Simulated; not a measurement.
# Sc2Au, a composed functional: a self-consistent calculation at fixed positions

Program: an electronic-structure code (development build), plane waves with its own PAW datasets. The cell is a known structure type with other elements put in, then strained and with its atoms displaced. It was generated, and needn't be a real material.

## Input

Lengths are in Å, energies in eV and positions fractional. Keys for the starting density, mixing and convergence are left out.

```yaml
crystal:
  lattice:
    - [0.019874, 3.264812, 0.006998]
    - [3.248139, 0.019874, -0.016392]
    - [1.663447, 1.629775, -5.860194]
  atoms:
    - { symbol: Sc, position: [0.337297, 0.373972, 0.350886] }
    - { symbol: Sc, position: [0.666202, 0.575271, 0.722778] }
    - { symbol: Au, position: [0.910866, 0.97782, 0.011801] }
kpoints:
  mp_grid: { grid: [6, 6, 3], shift: [0.5, 0.5, 0.5] }
magnetization:
  spin_polarized: false
scf:
  occupations: { method: fermi_dirac, width: 0.0124 }
  lower_state_search: "off"
hamiltonian:
  pseudopotentials: { kind: paw }
  xc: { exchange: rpbe, correlation: lyp }
basis:
  ecutwfc: 420
```

## Result

- Free energy: -17431.9820 eV per cell, -5810.6607 eV per atom (its zero depends on the PAW datasets)
- Energy extrapolated to zero smearing: -17431.9810 eV per cell
- Valence electrons: 41
- k-points at the start of the run: 54
- Spin: not polarised

Electrons near each atom are the smooth valence density's integral over a sphere (radii in Å: Sc 1.40, Au 1.40). The spheres may overlap, only waves up to 11 Å⁻¹ are summed, and the values aren't ionic charges.

| Atom | Electrons |
|---|---|
| Sc 1 | 9.57 |
| Sc 2 | 9.69 |
| Au 3 | 18.00 |

Long-wave Fourier components of the smooth valence density, as its integral over the cell times exp(-iG·r), in electrons:

| h k l | d, Å | Re | Im |
|---|---|---|---|
| 0 0 1 | 5.855 | 9.45 | 0.46 |
| 1 0 0 | 3.148 | 3.63 | 6.64 |
| 1 0 1 | 3.141 | 3.29 | 7.61 |
| 0 1 1 | 3.138 | 9.18 | 0.99 |
| 0 1 0 | 3.122 | 1.67 | 0.02 |
| 0 0 2 | 2.928 | 3.68 | 2.16 |
| 1 0 -1 | 2.510 | 18.1 | 8.08 |
| 0 1 2 | 2.509 | 19.8 | -3.24 |
| 1 0 2 | 2.499 | 18.0 | -0.82 |
| 0 1 -1 | 2.484 | 17.8 | 5.51 |
| 1 1 1 | 2.317 | 16.4 | 4.37 |
| 1 -1 0 | 2.288 | 16.7 | 2.02 |
| 1 1 2 | 2.157 | 1.12 | 5.97 |
| 1 1 0 | 2.151 | 5.20 | 4.93 |

This state isn't known to be the ground state.
